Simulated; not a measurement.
# BFH2, r2SCAN: a self-consistent calculation at fixed positions

Program: an electronic-structure code (development build), plane waves with its own PAW datasets. The system is an isolated atom, molecule or cluster in a periodic box.

## Input

Lengths are in Å, energies in eV and positions fractional. Keys for the starting density, mixing and convergence are left out.

```yaml
crystal:
  lattice:
    - [11.284423, 0.0, 0.0]
    - [0.0, 11.58558, 0.0]
    - [0.0, 0.0, 10.251808]
  atoms:
    - { symbol: B, position: [0.4937736, 0.467908856, 0.494929353] }
    - { symbol: F, position: [0.458853271, 0.592325355, 0.460713588] }
    - { symbol: H, position: [0.418554603, 0.407674645, 0.539286412] }
    - { symbol: H, position: [0.581445397, 0.436834652, 0.476569301] }
kpoints:
  mp_grid: { grid: [1, 1, 1], shift: [0.0, 0.0, 0.0] }
magnetization:
  spin_polarized: false
scf:
  occupations: { method: fermi_dirac, width: 0.0798 }
  lower_state_search: "off"
hamiltonian:
  pseudopotentials: { kind: paw }
  xc: r2scan
basis:
  ecutwfc: 500
```

## Result

- Free energy: -997.6787 eV per cell, -249.4197 eV per atom (its zero depends on the PAW datasets)
- Energy extrapolated to zero smearing: -997.6787 eV per cell
- Valence electrons: 12
- k-points at the start of the run: 1
- Spin: not polarised

Electrons near each atom are the smooth valence density's integral over a sphere (radii in Å: B 1.15, F 0.96, H 0.66). The spheres may overlap, only waves up to 11 Å⁻¹ are summed, and the values aren't ionic charges.

| Atom | Electrons |
|---|---|
| B 1 | 3.36 |
| F 2 | 6.71 |
| H 3 | 0.81 |
| H 4 | 0.91 |

Long-wave Fourier components of the smooth valence density, as its integral over the cell times exp(-iG·r), in electrons:

| h k l | d, Å | Re | Im |
|---|---|---|---|
| 0 1 0 | 11.586 | -10.2 | 2.45 |
| 1 0 0 | 11.284 | -11.1 | -1.93 |
| 0 0 1 | 10.252 | -11.3 | -1.71 |
| 1 1 0 | 8.084 | 10.3 | -0.86 |
| 1 -1 0 | 8.084 | 8.55 | 3.96 |
| 0 1 1 | 7.678 | 10.6 | -0.89 |
| 0 1 -1 | 7.678 | 8.60 | -3.74 |
| 1 0 1 | 7.588 | 10.3 | 3.43 |
| 1 0 -1 | 7.588 | 10.7 | 0.18 |
| 1 1 1 | 6.348 | -10.5 | -0.86 |
| 1 1 -1 | 6.348 | -8.99 | 2.50 |
| 1 -1 1 | 6.348 | -6.95 | -4.76 |
| 1 -1 -1 | 6.348 | -9.21 | -2.69 |
| 0 2 0 | 5.793 | 5.62 | -3.77 |

This state isn't known to be the ground state.
